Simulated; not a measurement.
# W2Fe2O8, PBE +U: a self-consistent calculation at fixed positions

Program: an electronic-structure code (development build), plane waves with its own PAW datasets. The cell matches entry 9000223 of the Crystallography Open Database, at 0.991 times its volume per atom.

## Input

Lengths are in Å, energies in eV and positions fractional. Keys for the starting density, mixing and convergence are left out.

```yaml
crystal:
  lattice:
    - [4.73866122, 0.0, 0.0]
    - [0.0, 5.70274399, 0.0]
    - [-0.00691906, 0.0, 4.95301261]
  atoms:
    - { symbol: W, position: [0.0, 0.1808, 0.25] }
    - { symbol: W, position: [0.0, 0.8192, 0.75] }
    - { symbol: Fe, position: [0.5, 0.3215, 0.75] }
    - { symbol: Fe, position: [0.5, 0.6785, 0.25] }
    - { symbol: O, position: [0.2167, 0.1017, 0.5833] }
    - { symbol: O, position: [0.7833, 0.1017, 0.9167] }
    - { symbol: O, position: [0.7833, 0.8983, 0.4167] }
    - { symbol: O, position: [0.2167, 0.8983, 0.0833] }
    - { symbol: O, position: [0.2583, 0.39, 0.09] }
    - { symbol: O, position: [0.7417, 0.39, 0.41] }
    - { symbol: O, position: [0.7417, 0.61, 0.91] }
    - { symbol: O, position: [0.2583, 0.61, 0.59] }
kpoints:
  mp_grid: { grid: [4, 3, 4], shift: [0.5, 0.5, 0.5] }
magnetization:
  spin_polarized: true
scf:
  occupations: { method: cold, width: 0.019 }
hamiltonian:
  pseudopotentials: { kind: paw }
  xc: pbe
  hubbard:
    projectors: all-electron-ortho-atomic
    sites: [{ species: Fe, l: d, u_eff: 3.95 }]
basis:
  ecutwfc: 420
```

## Result

- Free energy: -34268.8828 eV per cell, -2855.7402 eV per atom (its zero depends on the PAW datasets)
- Energy extrapolated to zero smearing: -34268.8828 eV per cell
- Valence electrons: 108
- k-points at the start of the run: 24 (the crystal's symmetry wasn't imposed)
- Spin: collinear
- Total spin moment of the cell: about 0.0 μB

Electrons near each atom are the smooth valence density's integral over a sphere (radii in Å: W 1.40, Fe 1.40, O 0.95). The spheres may overlap, only waves up to 11 Å⁻¹ are summed, and the values aren't ionic charges. The spin moments are the program's own, from other spheres that don't overlap.

| Atom | Electrons | Spin moment, μB |
|---|---|---|
| W 1 | 13.02 | -0.01 |
| W 2 | 13.02 | 0.01 |
| Fe 3 | 15.56 | -3.34 |
| Fe 4 | 15.56 | 3.34 |
| O 5 | 5.77 | -0.01 |
| O 6 | 5.76 | -0.01 |
| O 7 | 5.76 | 0.01 |
| O 8 | 5.77 | 0.01 |
| O 9 | 5.72 | -0.01 |
| O 10 | 5.73 | 0.00 |
| O 11 | 5.73 | 0.00 |
| O 12 | 5.72 | 0.01 |

Long-wave Fourier components of the smooth valence density, as the integral over the cell of the density times exp(-iG·r), in electrons:

| h k l | d, Å | Re | Im |
|---|---|---|---|
| 0 1 0 | 5.703 | -2.22 | 0.00 |
| 1 0 0 | 4.739 | -3.37 | 0.01 |
| 0 1 1 | 3.740 | 5.84 | 0.00 |
| 0 1 -1 | 3.740 | -5.84 | 0.00 |
| 1 1 0 | 3.645 | 22.0 | 0.05 |
| 1 -1 0 | 3.645 | 22.0 | 0.05 |
| 1 1 -1 | 2.937 | 30.7 | -0.03 |
| 1 -1 -1 | 2.937 | -30.7 | 0.03 |
| 1 1 1 | 2.934 | -31.7 | 0.03 |
| 1 -1 1 | 2.934 | 31.7 | -0.03 |
| 0 2 0 | 2.851 | -14.2 | 0.00 |
| 0 0 2 | 2.477 | -16.9 | -0.01 |
| 0 2 1 | 2.471 | -8.76 | 0.00 |
| 0 2 -1 | 2.471 | 8.76 | 0.00 |

This state isn't known to be the ground state.
